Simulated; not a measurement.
# Ir3Ge3Yb3, PBE: a self-consistent calculation at fixed positions

Program: an electronic-structure code (development build), plane waves with its own PAW datasets. The cell is a known structure type with other elements put in, at an estimated volume. It was generated, and needn't be a real material.

## Input

Lengths are in Å, energies in eV and positions fractional. Keys for the starting density, mixing and convergence are left out.

```yaml
crystal:
  lattice:
    - [6.94259158, 0.0, 0.0]
    - [-3.47129629, 6.01246516, 0.0]
    - [0.0, 0.0, 4.19368726]
  atoms:
    - { symbol: Ir, position: [0.2347, 0.0, 0.5] }
    - { symbol: Ir, position: [0.7653, 0.7653, 0.5] }
    - { symbol: Ir, position: [0.0, 0.2347, 0.5] }
    - { symbol: Ge, position: [0.3333, 0.6667, 0.5] }
    - { symbol: Ge, position: [0.6667, 0.3333, 0.5] }
    - { symbol: Yb, position: [0.57873, 0.0, 0.0] }
    - { symbol: Yb, position: [0.42127, 0.42127, 0.0] }
    - { symbol: Yb, position: [0.0, 0.57873, 0.0] }
    - { symbol: Ge, position: [0.0, 0.0, 0.0] }
kpoints:
  mp_grid: { grid: [3, 3, 4], shift: [0.0, 0.0, 0.5] }
magnetization:
  spin_polarized: true
scf:
  occupations: { method: fermi_dirac, width: 0.0527 }
hamiltonian:
  pseudopotentials: { kind: paw }
  xc: pbe
basis:
  ecutwfc: 420
```

## Result

- Free energy: -90081.7682 eV per cell, -10009.0854 eV per atom (its zero depends on the PAW datasets)
- Energy extrapolated to zero smearing: -90081.7095 eV per cell
- Valence electrons: 165
- k-points at the start of the run: 8
- Spin: collinear, with every site's spin moment under 0.01 μB

Electrons near each atom are the smooth valence density's integral over a sphere (radii in Å: Ir 1.40, Ge 1.40, Yb 1.40). The spheres may overlap, only waves up to 11 Å⁻¹ are summed, and the values aren't ionic charges.

| Atom | Electrons |
|---|---|
| Ir 1 | 15.92 |
| Ir 2 | 15.92 |
| Ir 3 | 15.92 |
| Ge 4 | 13.05 |
| Ge 5 | 13.05 |
| Yb 6 | 22.04 |
| Yb 7 | 22.04 |
| Yb 8 | 22.04 |
| Ge 9 | 13.13 |

Long-wave Fourier components of the smooth valence density, as the integral over the cell of the density times exp(-iG·r), in electrons:

| h k l | d, Å | Re | Im |
|---|---|---|---|
| 0 1 0 | 6.013 | 1.27 | 0.00 |
| 1 0 0 | 6.013 | 1.27 | 0.00 |
| 1 -1 0 | 6.013 | 1.26 | 0.00 |
| 0 0 1 | 4.194 | 7.98 | 0.00 |
| 1 1 0 | 3.471 | 0.83 | 11.3 |
| 1 -2 0 | 3.471 | 0.83 | 11.3 |
| 2 -1 0 | 3.471 | 0.83 | -11.3 |
| 0 1 1 | 3.440 | -6.02 | 0.00 |
| 0 1 -1 | 3.440 | -6.02 | 0.00 |
| 1 0 1 | 3.440 | -6.02 | 0.00 |
| 1 0 -1 | 3.440 | -6.02 | 0.00 |
| 1 -1 1 | 3.440 | -6.00 | 0.00 |
| 1 -1 -1 | 3.440 | -6.00 | 0.00 |
| 0 2 0 | 3.006 | 24.8 | 0.00 |

This state isn't known to be the ground state.
